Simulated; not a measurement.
# HfPt3, r2SCAN: a self-consistent calculation at fixed positions

Program: an electronic-structure code (development build), plane waves with its own PAW datasets. The cell is a known structure type with other elements put in, then strained and with its atoms displaced. It was generated, and needn't be a real material.

## Input

Lengths are in Å, energies in eV and positions fractional. Keys for the starting density, mixing and convergence are left out.

```yaml
crystal:
  lattice:
    - [4.063454, -0.024011, 0.028869]
    - [-0.024011, 3.867655, -0.005008]
    - [0.028869, -0.005008, 4.041555]
  atoms:
    - { symbol: Hf, position: [0.989156, 0.027585, 0.025627] }
    - { symbol: Pt, position: [0.978271, 0.512443, 0.513722] }
    - { symbol: Pt, position: [0.495118, 0.034779, 0.521102] }
    - { symbol: Pt, position: [0.457761, 0.484385, 0.008548] }
kpoints:
  mp_grid: { grid: [5, 5, 5], shift: [0.0, 0.5, 0.5] }
magnetization:
  spin_polarized: false
scf:
  occupations: { method: fermi_dirac }
  lower_state_search: "off"
hamiltonian:
  pseudopotentials: { kind: paw }
  xc: r2scan
basis:
  ecutwfc: 500
```

## Result

- Free energy: -53347.6321 eV per cell, -13336.9080 eV per atom (its zero depends on the PAW datasets)
- Energy extrapolated to zero smearing: -53347.6257 eV per cell
- Valence electrons: 80
- k-points at the start of the run: 63
- Spin: not polarised

Electrons near each atom are the smooth valence density's integral over a sphere (radii in Å: Hf 1.40, Pt 1.40). The spheres may overlap, only waves up to 11 Å⁻¹ are summed, and the values aren't ionic charges.

| Atom | Electrons |
|---|---|
| Hf 1 | 24.11 |
| Pt 2 | 17.22 |
| Pt 3 | 17.22 |
| Pt 4 | 17.25 |

Long-wave Fourier components of the smooth valence density, as its integral over the cell times exp(-iG·r), in electrons:

| h k l | d, Å | Re | Im |
|---|---|---|---|
| 1 0 0 | 4.063 | 7.16 | -0.75 |
| 0 0 1 | 4.041 | 6.72 | -1.05 |
| 0 1 0 | 3.867 | 6.30 | -6.58 |
| 1 0 1 | 2.886 | 6.53 | -5.41 |
| 1 0 -1 | 2.845 | 6.59 | -0.08 |
| 1 -1 0 | 2.818 | 6.30 | 1.00 |
| 0 1 -1 | 2.797 | 6.52 | -0.84 |
| 0 1 1 | 2.791 | 5.92 | -4.08 |
| 1 1 0 | 2.784 | 5.78 | 3.16 |
| 1 -1 1 | 2.324 | 38.2 | 4.03 |
| 1 1 1 | 2.301 | 36.6 | -3.98 |
| 1 -1 -1 | 2.299 | 35.6 | 12.6 |
| 1 1 -1 | 2.284 | 36.8 | 4.68 |
| 2 0 0 | 2.031 | 30.7 | 7.15 |

This state isn't known to be the ground state.
